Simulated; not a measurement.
# Ni2Ta, PBE with spin-orbit coupling: a self-consistent calculation at fixed positions

Program: an electronic-structure code (development build), plane waves with its own PAW datasets. The cell is a known structure type with other elements put in, then strained and with its atoms displaced. It was generated, and needn't be a real material.

## Input

Lengths are in Å, energies in eV and positions fractional. Keys for the starting density, mixing and convergence are left out.

```yaml
crystal:
  lattice:
    - [-0.019151, -0.054621, 3.719373]
    - [2.807954, 0.043305, -0.014633]
    - [1.476334, 4.136647, -1.927511]
  atoms:
    - { symbol: Ni, position: [0.34104, 0.745002, 0.699977] }
    - { symbol: Ni, position: [0.724647, 0.354313, 0.283237] }
    - { symbol: Ta, position: [0.040166, 0.068683, 0.998177] }
kpoints:
  mp_grid: { grid: [5, 7, 5], shift: [0.0, 0.0, 0.5] }
magnetization:
  noncollinear: true
  spin_orbit: true
scf:
  occupations: { method: fermi_dirac }
hamiltonian:
  pseudopotentials: { kind: paw_fr }
  xc: pbe
basis:
  ecutwfc: 420
```

## Result

- Free energy: -21635.1333 eV per cell, -7211.7111 eV per atom (its zero depends on the PAW datasets)
- Energy extrapolated to zero smearing: -21635.0981 eV per cell
- Valence electrons: 49
- k-points at the start of the run: 88
- Spin: spinor wavefunctions, with every site's spin moment under 0.01 μB

Electrons near each atom are the smooth valence density's integral over a sphere (radii in Å: Ni 1.38, Ta 1.40). The spheres may overlap, only waves up to 11 Å⁻¹ are summed, and the values aren't ionic charges.

| Atom | Electrons |
|---|---|
| Ni 1 | 17.83 |
| Ni 2 | 17.86 |
| Ta 3 | 11.34 |

Long-wave Fourier components of the smooth valence density, as the integral over the cell of the density times exp(-iG·r), in electrons:

| h k l | d, Å | Re | Im |
|---|---|---|---|
| 0 0 1 | 4.085 | 0.87 | -0.32 |
| 1 0 -1 | 3.422 | -15.3 | 4.03 |
| 1 0 0 | 3.347 | -2.88 | 0.25 |
| 0 1 1 | 2.680 | -15.3 | 3.12 |
| 0 1 0 | 2.630 | -3.19 | 0.34 |
| 1 -1 -1 | 2.251 | 23.0 | 1.70 |
| 1 1 0 | 2.230 | 22.9 | -13.9 |
| 1 0 -2 | 2.228 | 20.8 | -6.53 |
| 1 0 1 | 2.167 | 25.8 | -4.35 |
| 0 0 2 | 2.042 | -14.7 | -1.86 |
| 1 -1 -2 | 2.007 | 10.4 | 0.53 |
| 0 1 2 | 1.985 | 18.5 | -4.56 |
| 1 1 1 | 1.963 | -1.75 | 0.12 |
| 1 1 -1 | 1.952 | -2.27 | 0.98 |

This state isn't known to be the ground state.
